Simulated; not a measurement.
# Cs4Bi2, PBE: a self-consistent calculation at fixed positions

Program: an electronic-structure code (development build), plane waves with its own PAW datasets. The cell is a known structure type with other elements put in, at an estimated volume. It was generated, and needn't be a real material.

## Input

Lengths are in Å, energies in eV and positions fractional. Keys for the starting density, mixing and convergence are left out.

```yaml
crystal:
  lattice:
    - [0.0, 5.361728, 0.0]
    - [5.361728, 0.0, 0.0]
    - [2.680864, 2.680864, -9.460613]
  atoms:
    - { symbol: Cs, position: [0.5, 0.0, 0.0] }
    - { symbol: Cs, position: [0.0, 0.5, 0.0] }
    - { symbol: Cs, position: [0.329, 0.329, 0.342] }
    - { symbol: Cs, position: [0.671, 0.671, 0.658] }
    - { symbol: Bi, position: [0.138, 0.138, 0.724] }
    - { symbol: Bi, position: [0.862, 0.862, 0.276] }
kpoints:
  mp_grid: { grid: [4, 4, 2], shift: [0.0, 0.0, 0.0] }
magnetization:
  spin_polarized: false
scf:
  occupations: { method: fermi_dirac }
  lower_state_search: "off"
hamiltonian:
  pseudopotentials: { kind: paw }
  xc: pbe
basis:
  ecutwfc: 420
```

## Result

- Free energy: -47476.2926 eV per cell, -7912.7154 eV per atom (its zero depends on the PAW datasets)
- Energy extrapolated to zero smearing: -47476.1517 eV per cell
- Valence electrons: 66
- k-points at the start of the run: 14
- Spin: not polarised

Electrons near each atom are the smooth valence density's integral over a sphere (radii in Å: Cs 1.40, Bi 1.40). The spheres may overlap, only waves up to 11 Å⁻¹ are summed, and the values aren't ionic charges.

| Atom | Electrons |
|---|---|
| Cs 1 | 6.72 |
| Cs 2 | 6.72 |
| Cs 3 | 6.70 |
| Cs 4 | 6.70 |
| Bi 5 | 12.90 |
| Bi 6 | 12.90 |

Long-wave Fourier components of the smooth valence density, as its integral over the cell times exp(-iG·r), in electrons:

| h k l | d, Å | Re | Im |
|---|---|---|---|
| 0 0 1 | 9.461 | 2.45 | 0.00 |
| 0 1 0 | 5.159 | 10.0 | 0.00 |
| 0 1 1 | 5.159 | 10.0 | 0.00 |
| 1 0 0 | 5.159 | 10.0 | 0.00 |
| 1 0 1 | 5.159 | 10.0 | 0.00 |
| 0 0 2 | 4.730 | -15.4 | 0.00 |
| 0 1 2 | 4.085 | -8.21 | 0.00 |
| 0 1 -1 | 4.085 | -8.21 | 0.00 |
| 1 0 2 | 4.085 | -8.21 | 0.00 |
| 1 0 -1 | 4.085 | -8.21 | 0.00 |
| 1 1 1 | 3.791 | 19.6 | 0.00 |
| 1 -1 0 | 3.791 | 19.6 | 0.00 |
| 1 1 0 | 3.519 | -15.2 | 0.00 |
| 1 1 2 | 3.519 | -15.2 | 0.00 |

This state isn't known to be the ground state.
